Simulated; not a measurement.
# Ag2Bi2Mn2, PBE: a self-consistent calculation at fixed positions

Program: an electronic-structure code (development build), plane waves with its own PAW datasets. The cell is a known structure type with other elements put in, at an estimated volume. It was generated, and needn't be a real material.

## Input

Lengths are in Å, energies in eV and positions fractional. Keys for the starting density, mixing and convergence are left out.

```yaml
crystal:
  lattice:
    - [2.191704, 3.796141, 0.0]
    - [-2.191704, 3.796141, 0.0]
    - [0.0, 0.0, 7.853684]
  atoms:
    - { symbol: Ag, position: [0.0, 0.0, 0.0] }
    - { symbol: Ag, position: [0.0, 0.0, 0.5] }
    - { symbol: Bi, position: [0.3333, 0.3334, 0.75] }
    - { symbol: Bi, position: [0.6666, 0.6667, 0.25] }
    - { symbol: Mn, position: [0.3333, 0.3334, 0.25] }
    - { symbol: Mn, position: [0.6666, 0.6667, 0.75] }
kpoints:
  mp_grid: { grid: [5, 5, 3], shift: [0.0, 0.0, 0.5] }
magnetization:
  spin_polarized: false
scf:
  occupations: { method: fermi_dirac }
  lower_state_search: "off"
hamiltonian:
  pseudopotentials: { kind: paw }
  xc: pbe
basis:
  ecutwfc: 420
```

## Result

- Free energy: -47766.2608 eV per cell, -7961.0435 eV per atom (its zero depends on the PAW datasets)
- Energy extrapolated to zero smearing: -47766.0828 eV per cell
- Valence electrons: 98
- k-points at the start of the run: 18
- Spin: not polarised

Electrons near each atom are the smooth valence density's integral over a sphere (radii in Å: Ag 1.40, Bi 1.40, Mn 1.40). The spheres may overlap, only waves up to 11 Å⁻¹ are summed, and the values aren't ionic charges.

| Atom | Electrons |
|---|---|
| Ag 1 | 17.92 |
| Ag 2 | 17.92 |
| Bi 3 | 13.03 |
| Bi 4 | 13.03 |
| Mn 5 | 14.47 |
| Mn 6 | 14.47 |

Long-wave Fourier components of the smooth valence density, as its integral over the cell times exp(-iG·r), in electrons:

| h k l | d, Å | Re | Im |
|---|---|---|---|
| 0 0 2 | 3.927 | -14.4 | 0.00 |
| 0 1 0 | 3.796 | 7.53 | 0.01 |
| 1 0 0 | 3.796 | 7.53 | -0.01 |
| 1 1 0 | 3.796 | 7.55 | 0.00 |
| 0 1 1 | 3.418 | -3.91 | 0.00 |
| 0 1 -1 | 3.418 | 3.91 | 0.00 |
| 1 0 1 | 3.418 | -3.91 | 0.00 |
| 1 0 -1 | 3.418 | 3.91 | 0.00 |
| 1 1 1 | 3.418 | 3.91 | 0.00 |
| 1 1 -1 | 3.418 | -3.91 | 0.00 |
| 0 1 2 | 2.729 | 40.3 | -0.01 |
| 0 1 -2 | 2.729 | 40.3 | -0.01 |
| 1 0 2 | 2.729 | 40.3 | 0.01 |
| 1 0 -2 | 2.729 | 40.3 | 0.01 |

This state isn't known to be the ground state.
